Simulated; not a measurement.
# TiSrO3, ωPBEh: a self-consistent calculation at fixed positions

Program: an electronic-structure code (development build), plane waves with its own PAW datasets. The cell is a known structure type with other elements put in, at an estimated volume. It was generated, and needn't be a real material.

## Input

Lengths are in Å, energies in eV and positions fractional. Keys for the starting density, mixing and convergence are left out.

```yaml
crystal:
  lattice:
    - [4.134503, 0.0, 0.0]
    - [0.0, 4.134503, 0.0]
    - [0.0, 0.0, 4.134503]
  atoms:
    - { symbol: Ti, position: [0.0, 0.0, 0.0], spin: 1.0 }
    - { symbol: Sr, position: [0.5, 0.5, 0.5], spin: 0.0 }
    - { symbol: O, position: [0.5, 0.0, 0.0], spin: 0.0 }
    - { symbol: O, position: [0.0, 0.5, 0.0], spin: 0.0 }
    - { symbol: O, position: [0.0, 0.0, 0.5], spin: 0.0 }
kpoints:
  mp_grid: { grid: [3, 3, 3], shift: [0, 0, 0] }
magnetization:
  spin_polarized: true
scf:
  occupations: { method: gaussian, width: 0.2539 }
hamiltonian:
  pseudopotentials: { kind: paw }
  xc: wpbeh
basis:
  ecutwfc: 420
```

## Result

The hybrid ran on the mesh above. Its free energy and density were then corrected to a 4×4×4 mesh, by adding the change that a PBE run showed between the two meshes.

- Free energy: -7756.1962 eV per cell, -1551.2392 eV per atom (its zero depends on the PAW datasets)
- Valence electrons: 40
- k-points at the start of the run: 4
- Spin: collinear, with every site's spin moment under 0.01 μB

Electrons near each atom are the smooth valence density's integral over a sphere (radii in Å: Ti 1.40, Sr 1.40, O 0.95). The spheres may overlap, only waves up to 11 Å⁻¹ are summed, and the values aren't ionic charges.

| Atom | Electrons |
|---|---|
| Ti 1 | 11.09 |
| Sr 2 | 7.92 |
| O 3 | 5.67 |
| O 4 | 5.67 |
| O 5 | 5.67 |

Long-wave Fourier components of the smooth valence density, as its integral over the cell times exp(-iG·r), in electrons:

| h k l | d, Å | Re | Im |
|---|---|---|---|
| 0 0 1 | 4.135 | 7.67 | 0.00 |
| 0 1 0 | 4.135 | 7.67 | 0.00 |
| 1 0 0 | 4.135 | 7.67 | 0.00 |
| 0 1 1 | 2.924 | 6.86 | 0.00 |
| 0 1 -1 | 2.924 | 6.86 | 0.00 |
| 1 0 1 | 2.924 | 6.86 | 0.00 |
| 1 0 -1 | 2.924 | 6.86 | 0.00 |
| 1 1 0 | 2.924 | 6.86 | 0.00 |
| 1 -1 0 | 2.924 | 6.86 | 0.00 |
| 1 1 1 | 2.387 | -8.86 | 0.00 |
| 1 1 -1 | 2.387 | -8.86 | 0.00 |
| 1 -1 1 | 2.387 | -8.86 | 0.00 |
| 1 -1 -1 | 2.387 | -8.86 | 0.00 |
| 0 0 2 | 2.067 | 16.9 | 0.00 |

This state isn't known to be the ground state. A hybrid can settle in a wrong state on a partly filled d or f shell, so these values are doubtful.
